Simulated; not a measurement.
# Rb2F8Au2, r2SCAN: a self-consistent calculation at fixed positions

Program: an electronic-structure code (development build), plane waves with its own PAW datasets. The cell is strained, with displaced atoms. It was generated, and needn't be a real material.

## Input

Lengths are in Å, energies in eV and positions fractional. Keys for the starting density, mixing and convergence are left out.

```yaml
crystal:
  lattice:
    - [0.196422, 5.952336, 0.024259]
    - [6.146305, 0.196422, 0.038072]
    - [3.134863, 3.051121, -5.98268]
  atoms:
    - { symbol: Rb, position: [0.261265, 0.26311, 0.480248] }
    - { symbol: Rb, position: [0.758799, 0.750555, 0.495266] }
    - { symbol: F, position: [0.81119, 0.309594, 0.759363] }
    - { symbol: F, position: [0.316461, 0.449909, 0.749011] }
    - { symbol: F, position: [0.447216, 0.945557, 0.780898] }
    - { symbol: F, position: [0.966363, 0.802918, 0.758798] }
    - { symbol: F, position: [0.732646, 0.538499, 0.234653] }
    - { symbol: F, position: [0.238957, 0.728362, 0.215079] }
    - { symbol: F, position: [0.039153, 0.249213, 0.236507] }
    - { symbol: F, position: [0.568158, 0.025922, 0.239992] }
    - { symbol: Au, position: [0.505397, 0.979793, 0.002398] }
    - { symbol: Au, position: [0.968588, 0.518555, 0.987371] }
kpoints:
  mp_grid: { grid: [4, 4, 3], shift: [0.5, 0.0, 0.5] }
magnetization:
  spin_polarized: false
scf:
  occupations: { method: fermi_dirac }
  lower_state_search: "off"
hamiltonian:
  pseudopotentials: { kind: paw }
  xc: r2scan
basis:
  ecutwfc: 500
```

## Result

- Free energy: -39358.8716 eV per cell, -3279.9060 eV per atom (its zero depends on the PAW datasets)
- Energy extrapolated to zero smearing: -39358.8716 eV per cell
- Valence electrons: 112
- k-points at the start of the run: 24
- Spin: not polarised

Electrons near each atom are the smooth valence density's integral over a sphere (radii in Å: Rb 1.40, F 0.96, Au 1.40). The spheres may overlap, only waves up to 11 Å⁻¹ are summed, and the values aren't ionic charges.

| Atom | Electrons |
|---|---|
| Rb 1 | 7.50 |
| Rb 2 | 7.50 |
| F 3 | 6.63 |
| F 4 | 6.63 |
| F 5 | 6.71 |
| F 6 | 6.77 |
| F 7 | 6.77 |
| F 8 | 6.73 |
| F 9 | 6.67 |
| F 10 | 6.67 |
| Au 11 | 17.93 |
| Au 12 | 18.18 |

Long-wave Fourier components of the smooth valence density, as its integral over the cell times exp(-iG·r), in electrons:

| h k l | d, Å | Re | Im |
|---|---|---|---|
| 0 0 1 | 6.013 | 23.5 | 0.12 |
| 0 1 0 | 5.492 | -1.68 | 4.43 |
| 0 1 1 | 5.440 | 0.72 | 3.84 |
| 1 0 0 | 5.343 | -0.26 | 4.05 |
| 1 0 1 | 5.312 | 0.30 | 4.32 |
| 1 1 1 | 4.414 | -28.7 | -2.38 |
| 1 -1 0 | 4.137 | -29.5 | -0.57 |
| 1 1 0 | 3.583 | -36.6 | -4.31 |
| 1 1 2 | 3.535 | -35.0 | -4.17 |
| 1 -1 1 | 3.413 | -33.9 | -0.16 |
| 1 -1 -1 | 3.404 | -39.7 | -3.57 |
| 0 1 -1 | 3.374 | 1.55 | 5.19 |
| 0 1 2 | 3.338 | 2.53 | 3.59 |
| 1 0 -1 | 3.335 | -1.62 | 1.03 |

This state isn't known to be the ground state.
